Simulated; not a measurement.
# Pd2Pb4, a composed functional: a self-consistent calculation at fixed positions

Program: an electronic-structure code (development build), plane waves with its own PAW datasets. The cell is a known structure type with other elements put in, at an estimated volume. It was generated, and needn't be a real material.

## Input

Lengths are in Å, energies in eV and positions fractional. Keys for the starting density, mixing and convergence are left out.

```yaml
crystal:
  lattice:
    - [0.0, 0.0, 5.61156475]
    - [3.63749632, -3.63749632, 2.80578288]
    - [3.63749632, 3.63749632, -2.80578288]
  atoms:
    - { symbol: Pd, position: [0.25, 0.0, 0.0] }
    - { symbol: Pd, position: [0.75, 0.0, 0.0] }
    - { symbol: Pb, position: [0.66, 0.5, 0.82] }
    - { symbol: Pb, position: [0.16, 0.18, 0.5] }
    - { symbol: Pb, position: [0.34, 0.5, 0.18] }
    - { symbol: Pb, position: [0.84, 0.82, 0.5] }
kpoints:
  mp_grid: { grid: [4, 4, 4], shift: [0.0, 0.0, 0.0] }
magnetization:
  spin_polarized: false
scf:
  occupations: { method: fermi_dirac }
  lower_state_search: "off"
hamiltonian:
  pseudopotentials: { kind: paw }
  xc: { exchange: r2scan, correlation: pbe }
basis:
  ecutwfc: 500
```

## Result

- Free energy: -61648.1065 eV per cell, -10274.6844 eV per atom (its zero depends on the PAW datasets)
- Energy extrapolated to zero smearing: -61648.0624 eV per cell
- Valence electrons: 92
- k-points at the start of the run: 13
- Spin: not polarised

Electrons near each atom are the smooth valence density's integral over a sphere (radii in Å: Pd 1.40, Pb 1.40). The spheres may overlap, only waves up to 11 Å⁻¹ are summed, and the values aren't ionic charges.

| Atom | Electrons |
|---|---|
| Pd 1 | 17.24 |
| Pd 2 | 17.24 |
| Pb 3 | 11.95 |
| Pb 4 | 11.95 |
| Pb 5 | 11.95 |
| Pb 6 | 11.95 |

Long-wave Fourier components of the smooth valence density, as its integral over the cell times exp(-iG·r), in electrons:

| h k l | d, Å | Re | Im |
|---|---|---|---|
| 0 1 0 | 5.144 | 18.3 | 0.00 |
| 0 0 1 | 5.144 | 18.3 | 0.00 |
| 0 1 1 | 3.638 | 11.6 | 0.00 |
| 0 1 -1 | 3.638 | 11.6 | 0.00 |
| 1 0 1 | 2.815 | -21.3 | 0.00 |
| 1 1 1 | 2.815 | 21.3 | 0.00 |
| 1 2 0 | 2.815 | -21.3 | 0.00 |
| 1 2 -1 | 2.815 | 21.3 | 0.00 |
| 1 -1 0 | 2.815 | 21.3 | 0.00 |
| 1 -1 -1 | 2.815 | -21.3 | 0.00 |
| 1 0 -2 | 2.815 | 21.3 | 0.00 |
| 1 1 -2 | 2.815 | -21.3 | 0.00 |
| 2 1 -1 | 2.806 | 5.73 | 0.00 |
| 0 2 0 | 2.572 | 24.9 | 0.00 |

This state isn't known to be the ground state.
